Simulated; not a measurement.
# S4Cs2Pd3, r2SCAN: a self-consistent calculation at fixed positions

Program: an electronic-structure code (development build), plane waves with its own PAW datasets. The cell is disordered. It was generated, and needn't be a real material.

## Input

Lengths are in Å, energies in eV and positions fractional. Keys for the starting density, mixing and convergence are left out.

```yaml
crystal:
  lattice:
    - [5.927255, -0.210345, 0.338419]
    - [0.901119, 6.334587, -1.251261]
    - [0.656357, 0.259513, 7.089287]
  atoms:
    - { symbol: S, position: [0.268946, 0.93712, 0.833837] }
    - { symbol: S, position: [0.866103, 0.699744, 0.848973] }
    - { symbol: S, position: [0.098185, 0.133466, 0.175271] }
    - { symbol: S, position: [0.846812, 0.915113, 0.357267] }
    - { symbol: Cs, position: [0.786688, 0.196523, 0.779451] }
    - { symbol: Cs, position: [0.286559, 0.60528, 0.141573] }
    - { symbol: Pd, position: [0.523882, 0.132828, 0.244123] }
    - { symbol: Pd, position: [0.278583, 0.406926, 0.5804] }
    - { symbol: Pd, position: [0.762168, 0.514011, 0.413407] }
kpoints:
  mp_grid: { grid: [3, 3, 3], shift: [0.0, 0.0, 0.5] }
magnetization:
  spin_polarized: false
scf:
  occupations: { method: fermi_dirac }
  lower_state_search: "off"
hamiltonian:
  pseudopotentials: { kind: paw }
  xc: r2scan
basis:
  ecutwfc: 500
```

## Result

- Free energy: -35949.3253 eV per cell, -3994.3695 eV per atom (its zero depends on the PAW datasets)
- Energy extrapolated to zero smearing: -35949.1743 eV per cell
- Valence electrons: 96
- k-points at the start of the run: 14
- Spin: not polarised

Electrons near each atom are the smooth valence density's integral over a sphere (radii in Å: S 1.32, Cs 1.40, Pd 1.40). The spheres may overlap, only waves up to 11 Å⁻¹ are summed, and the values aren't ionic charges.

| Atom | Electrons |
|---|---|
| S 1 | 4.93 |
| S 2 | 4.95 |
| S 3 | 5.00 |
| S 4 | 5.07 |
| Cs 5 | 6.71 |
| Cs 6 | 6.70 |
| Pd 7 | 17.01 |
| Pd 8 | 16.92 |
| Pd 9 | 16.90 |

Long-wave Fourier components of the smooth valence density, as the integral over the cell of the density times exp(-iG·r), in electrons:

| h k l | d, Å | Re | Im |
|---|---|---|---|
| 0 0 1 | 6.957 | -17.5 | -15.4 |
| 0 1 0 | 6.409 | -11.2 | -16.1 |
| 1 0 0 | 5.836 | -7.94 | 2.66 |
| 0 1 -1 | 5.138 | 26.8 | 13.9 |
| 1 0 1 | 4.880 | 10.9 | 6.35 |
| 1 1 0 | 4.588 | -8.93 | 13.0 |
| 0 1 1 | 4.380 | 16.7 | 1.01 |
| 1 0 -1 | 4.151 | -7.62 | -16.5 |
| 1 -1 0 | 4.085 | 0.21 | -10.2 |
| 1 -1 1 | 3.910 | -23.9 | 8.97 |
| 1 1 1 | 3.856 | 9.41 | 3.33 |
| 1 1 -1 | 3.805 | 6.29 | -7.32 |
| 0 0 2 | 3.478 | -9.56 | 3.61 |
| 0 1 -2 | 3.284 | -11.9 | 5.43 |

This state isn't known to be the ground state.
